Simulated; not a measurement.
# H2BaSb2, a composed functional: a self-consistent calculation at fixed positions

Program: an electronic-structure code (development build), plane waves with its own PAW datasets. The cell is a known structure type with other elements put in, then strained and with its atoms displaced. It was generated, and needn't be a real material.

## Input

Lengths are in Å, energies in eV and positions fractional. Keys for the starting density, mixing and convergence are left out.

```yaml
crystal:
  lattice:
    - [2.431318, 4.241123, -0.016438]
    - [-2.439573, 4.245888, 0.006848]
    - [-0.025191, -0.00599, 5.275984]
  atoms:
    - { symbol: H, position: [0.340077, 0.32876, 0.115907] }
    - { symbol: H, position: [0.660611, 0.654252, 0.87569] }
    - { symbol: Ba, position: [0.001939, 0.999271, 0.000992] }
    - { symbol: Sb, position: [0.332093, 0.330821, 0.465735] }
    - { symbol: Sb, position: [0.674461, 0.661245, 0.533583] }
kpoints:
  mp_grid: { grid: [4, 4, 4], shift: [0.5, 0.0, 0.0] }
magnetization:
  spin_polarized: false
scf:
  occupations: { method: gaussian, width: 0.0138 }
  lower_state_search: "off"
hamiltonian:
  pseudopotentials: { kind: paw }
  xc:
    exchange: { pbe: { weight: 1.0, kappa: 1.128, mu: 0.151 } }
    correlation: { pbe: { weight: 1.0, beta: 0.0516 } }
basis:
  ecutwfc: 420
```

## Result

- Free energy: -18788.0426 eV per cell, -3757.6085 eV per atom (its zero depends on the PAW datasets)
- Energy extrapolated to zero smearing: -18788.0424 eV per cell
- Valence electrons: 42
- k-points at the start of the run: 32
- Spin: not polarised

Electrons near each atom are the smooth valence density's integral over a sphere (radii in Å: H 0.66, Ba 1.40, Sb 1.40). The spheres may overlap, only waves up to 11 Å⁻¹ are summed, and the values aren't ionic charges.

| Atom | Electrons |
|---|---|
| H 1 | 0.62 |
| H 2 | 0.64 |
| Ba 3 | 7.36 |
| Sb 4 | 13.23 |
| Sb 5 | 13.24 |

Long-wave Fourier components of the smooth valence density, as its integral over the cell times exp(-iG·r), in electrons:

| h k l | d, Å | Re | Im |
|---|---|---|---|
| 0 0 1 | 5.276 | -16.1 | -0.06 |
| 1 1 0 | 4.244 | -6.77 | -0.13 |
| 0 1 0 | 4.228 | -6.71 | -0.31 |
| 1 0 0 | 4.221 | -5.98 | 0.15 |
| 1 0 -1 | 3.311 | 16.6 | -0.32 |
| 0 1 1 | 3.311 | 8.66 | 0.04 |
| 1 1 -1 | 3.310 | 8.91 | -0.02 |
| 1 1 1 | 3.303 | 17.4 | 0.06 |
| 0 1 -1 | 3.288 | 17.0 | 0.33 |
| 1 0 1 | 3.281 | 7.84 | -0.21 |
| 0 0 2 | 2.638 | 17.2 | 0.04 |
| 1 2 0 | 2.448 | 17.9 | 0.55 |
| 2 1 0 | 2.444 | 17.9 | -0.22 |
| 1 -1 0 | 2.435 | 17.8 | -0.76 |

This state isn't known to be the ground state.
